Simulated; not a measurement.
# VF3K, a composed functional: a self-consistent calculation at fixed positions

Program: an electronic-structure code (development build), plane waves with its own PAW datasets. The cell matches entry 4344527 of the Crystallography Open Database, at 1.028 times its volume per atom.

## Input

Lengths are in Å, energies in eV and positions fractional. Keys for the starting density, mixing and convergence are left out.

```yaml
crystal:
  lattice:
    - [4.168687, 0.0, 0.0]
    - [0.0, 4.168687, 0.0]
    - [0.0, 0.0, 4.168687]
  atoms:
    - { symbol: V, position: [0.5, 0.5, 0.5], spin: 2.0 }
    - { symbol: F, position: [0.5, 0.5, 0.0] }
    - { symbol: F, position: [0.0, 0.5, 0.5] }
    - { symbol: F, position: [0.5, 0.0, 0.5] }
    - { symbol: K, position: [0.0, 0.0, 0.0] }
kpoints:
  mp_grid: { grid: [4, 4, 4], shift: [0, 0, 0] }
magnetization:
  spin_polarized: true
scf:
  occupations: { method: fermi_dirac, width: 0.1034 }
hamiltonian:
  pseudopotentials: { kind: paw }
  xc: { exchange: pbesol, correlation: pbesol, exx: { coeff: 0.26 } }
basis:
  ecutwfc: 420
```

## Result

- Free energy: -6830.9253 eV per cell, -1366.1851 eV per atom (its zero depends on the PAW datasets)
- Energy extrapolated to zero smearing: -6830.9253 eV per cell
- Valence electrons: 43
- k-points at the start of the run: 10
- Spin: collinear
- Total spin moment of the cell: about 3.0 μB

Electrons near each atom are the smooth valence density's integral over a sphere (radii in Å: V 1.40, F 0.96, K 1.40). The spheres may overlap, only waves up to 11 Å⁻¹ are summed, and the values aren't ionic charges. The spin moments are the program's own, from other spheres that don't overlap.

| Atom | Electrons | Spin moment, μB |
|---|---|---|
| V 1 | 12.25 | 2.28 |
| F 2 | 6.76 | 0.03 |
| F 3 | 6.76 | 0.03 |
| F 4 | 6.76 | 0.03 |
| K 5 | 7.81 | 0.00 |

Long-wave Fourier components of the smooth valence density, as its integral over the cell times exp(-iG·r), in electrons:

| h k l | d, Å | Re | Im |
|---|---|---|---|
| 0 0 1 | 4.169 | -9.88 | 0.00 |
| 0 1 0 | 4.169 | -9.88 | 0.00 |
| 1 0 0 | 4.169 | -9.88 | 0.00 |
| 0 1 1 | 2.948 | 7.75 | 0.00 |
| 0 1 -1 | 2.948 | 7.75 | 0.00 |
| 1 0 1 | 2.948 | 7.75 | 0.00 |
| 1 0 -1 | 2.948 | 7.75 | 0.00 |
| 1 1 0 | 2.948 | 7.75 | 0.00 |
| 1 -1 0 | 2.948 | 7.75 | 0.00 |
| 1 1 1 | 2.407 | 11.2 | 0.00 |
| 1 1 -1 | 2.407 | 11.2 | 0.00 |
| 1 -1 1 | 2.407 | 11.2 | 0.00 |
| 1 -1 -1 | 2.407 | 11.2 | 0.00 |
| 0 0 2 | 2.084 | 21.8 | 0.00 |

This state isn't known to be the ground state.
